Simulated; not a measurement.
# DyMn5, r2SCAN +U: a self-consistent calculation at fixed positions

Program: an electronic-structure code (development build), plane waves with its own PAW datasets. The cell is a known structure type with other elements put in, then strained and with its atoms displaced. It was generated, and needn't be a real material.

## Input

Lengths are in Å, energies in eV and positions fractional. Keys for the starting density, mixing and convergence are left out.

```yaml
crystal:
  lattice:
    - [5.346194, 0.038014, -0.056116]
    - [-2.640175, 4.579712, 0.025037]
    - [-0.043903, -0.002729, 4.182057]
  atoms:
    - { symbol: Dy, position: [0.99877, 0.005415, 0.011158] }
    - { symbol: Mn, position: [0.516432, 0.993803, 0.487062] }
    - { symbol: Mn, position: [0.50378, 0.511576, 0.477302] }
    - { symbol: Mn, position: [0.999159, 0.530808, 0.517227] }
    - { symbol: Mn, position: [0.340099, 0.66972, 0.033301] }
    - { symbol: Mn, position: [0.645747, 0.31047, 0.994315] }
kpoints:
  mp_grid: { grid: [4, 4, 4], shift: [0.5, 0.5, 0.5] }
magnetization:
  spin_polarized: true
scf:
  occupations: { method: fermi_dirac }
hamiltonian:
  pseudopotentials: { kind: paw }
  xc: r2scan
  hubbard:
    projectors: atomic
    sites:
      - { species: Dy, l: f, u: 2.96, j: 0.43 }
      - { species: Mn, l: d, u: 4.58, j: 0.45 }
basis:
  ecutwfc: 500
```

## Result

- Free energy: -30129.2727 eV per cell, -5021.5454 eV per atom (its zero depends on the PAW datasets)
- Energy extrapolated to zero smearing: -30129.2123 eV per cell
- Valence electrons: 95
- k-points at the start of the run: 32
- Spin: collinear
- Total spin moment of the cell: about 8.3 μB

Electrons near each atom are the smooth valence density's integral over a sphere (radii in Å: Dy 1.40, Mn 1.40). The spheres may overlap, only waves up to 11 Å⁻¹ are summed, and the values aren't ionic charges. The spin moments are the program's own, from other spheres that don't overlap.

| Atom | Electrons | Spin moment, μB |
|---|---|---|
| Dy 1 | 17.76 | 4.87 |
| Mn 2 | 14.45 | -4.15 |
| Mn 3 | 14.43 | -4.12 |
| Mn 4 | 14.32 | 4.19 |
| Mn 5 | 14.53 | 3.77 |
| Mn 6 | 14.42 | 3.97 |

Long-wave Fourier components of the smooth valence density, as its integral over the cell times exp(-iG·r), in electrons:

| h k l | d, Å | Re | Im |
|---|---|---|---|
| 1 0 0 | 4.650 | -11.0 | 1.16 |
| 0 1 0 | 4.598 | -7.21 | 2.64 |
| 1 -1 0 | 4.593 | -8.83 | 0.82 |
| 0 0 1 | 4.181 | 3.08 | -4.58 |
| 1 0 -1 | 3.139 | 13.3 | -5.25 |
| 1 -1 -1 | 3.119 | 9.98 | 2.40 |
| 0 1 -1 | 3.095 | 11.8 | -3.91 |
| 0 1 1 | 3.092 | 16.2 | -4.81 |
| 1 0 1 | 3.080 | 9.05 | 1.91 |
| 1 -1 1 | 3.065 | 15.3 | -1.20 |
| 1 1 0 | 2.676 | 20.9 | 3.18 |
| 2 -1 0 | 2.672 | 21.0 | -3.41 |
| 1 -2 0 | 2.643 | 20.1 | 3.51 |
| 2 0 0 | 2.325 | 29.8 | -2.40 |

A later search on this cell and these settings reached a state 5.5 meV per atom lower, so the state above isn't the ground state. An open f shell has many self-consistent states, and a run often ends in a higher one.
